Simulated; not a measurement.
# AuF5Cu, PBE: a self-consistent calculation at fixed positions

Program: an electronic-structure code (development build), plane waves with its own PAW datasets. The cell is disordered. It was generated, and needn't be a real material.

## Input

Lengths are in Å, energies in eV and positions fractional. Keys for the starting density, mixing and convergence are left out.

```yaml
crystal:
  lattice:
    - [4.690559, -0.124028, 0.223851]
    - [-0.168192, 4.861098, 0.793609]
    - [0.644005, 0.145662, 4.547511]
  atoms:
    - { symbol: Au, position: [0.842597, 0.161401, 0.142277] }
    - { symbol: F, position: [0.651635, 0.628571, 0.316804] }
    - { symbol: F, position: [0.630449, 0.873554, 0.684013] }
    - { symbol: F, position: [0.28748, 0.880163, 0.006397] }
    - { symbol: F, position: [0.276623, 0.145263, 0.619684] }
    - { symbol: F, position: [0.515693, 0.436419, 0.813036] }
    - { symbol: Cu, position: [0.105213, 0.641122, 0.564311] }
kpoints:
  mp_grid: { grid: [4, 4, 4], shift: [0.5, 0.5, 0.0] }
magnetization:
  spin_polarized: false
scf:
  occupations: { method: fermi_dirac }
  lower_state_search: "off"
hamiltonian:
  pseudopotentials: { kind: paw }
  xc: pbe
basis:
  ecutwfc: 420
```

## Result

- Free energy: -23801.8812 eV per cell, -3400.2687 eV per atom (its zero depends on the PAW datasets)
- Energy extrapolated to zero smearing: -23801.6654 eV per cell
- Valence electrons: 73
- k-points at the start of the run: 32
- Spin: not polarised

Electrons near each atom are the smooth valence density's integral over a sphere (radii in Å: Au 1.40, F 0.96, Cu 1.40). The spheres may overlap, only waves up to 11 Å⁻¹ are summed, and the values aren't ionic charges.

| Atom | Electrons |
|---|---|
| Au 1 | 17.26 |
| F 2 | 6.50 |
| F 3 | 6.45 |
| F 4 | 6.47 |
| F 5 | 6.48 |
| F 6 | 6.45 |
| Cu 7 | 17.57 |

Long-wave Fourier components of the smooth valence density, as its integral over the cell times exp(-iG·r), in electrons:

| h k l | d, Å | Re | Im |
|---|---|---|---|
| 0 1 0 | 4.823 | 0.27 | 5.83 |
| 1 0 0 | 4.596 | 4.54 | 0.51 |
| 0 0 1 | 4.424 | -6.70 | 4.57 |
| 0 1 1 | 3.642 | 4.95 | -19.6 |
| 1 0 1 | 3.563 | 9.40 | 3.33 |
| 1 -1 0 | 3.488 | -10.1 | 3.15 |
| 1 1 0 | 3.187 | 8.46 | 3.33 |
| 1 1 1 | 2.999 | 7.45 | -25.3 |
| 0 1 -1 | 2.978 | 18.7 | -9.55 |
| 1 0 -1 | 2.910 | -20.4 | 15.8 |
| 1 -1 1 | 2.749 | 10.6 | 6.74 |
| 1 -1 -1 | 2.729 | -5.75 | 5.75 |
| 0 2 0 | 2.411 | -4.69 | -17.7 |
| 0 2 1 | 2.321 | -7.16 | 19.7 |

This state isn't known to be the ground state.
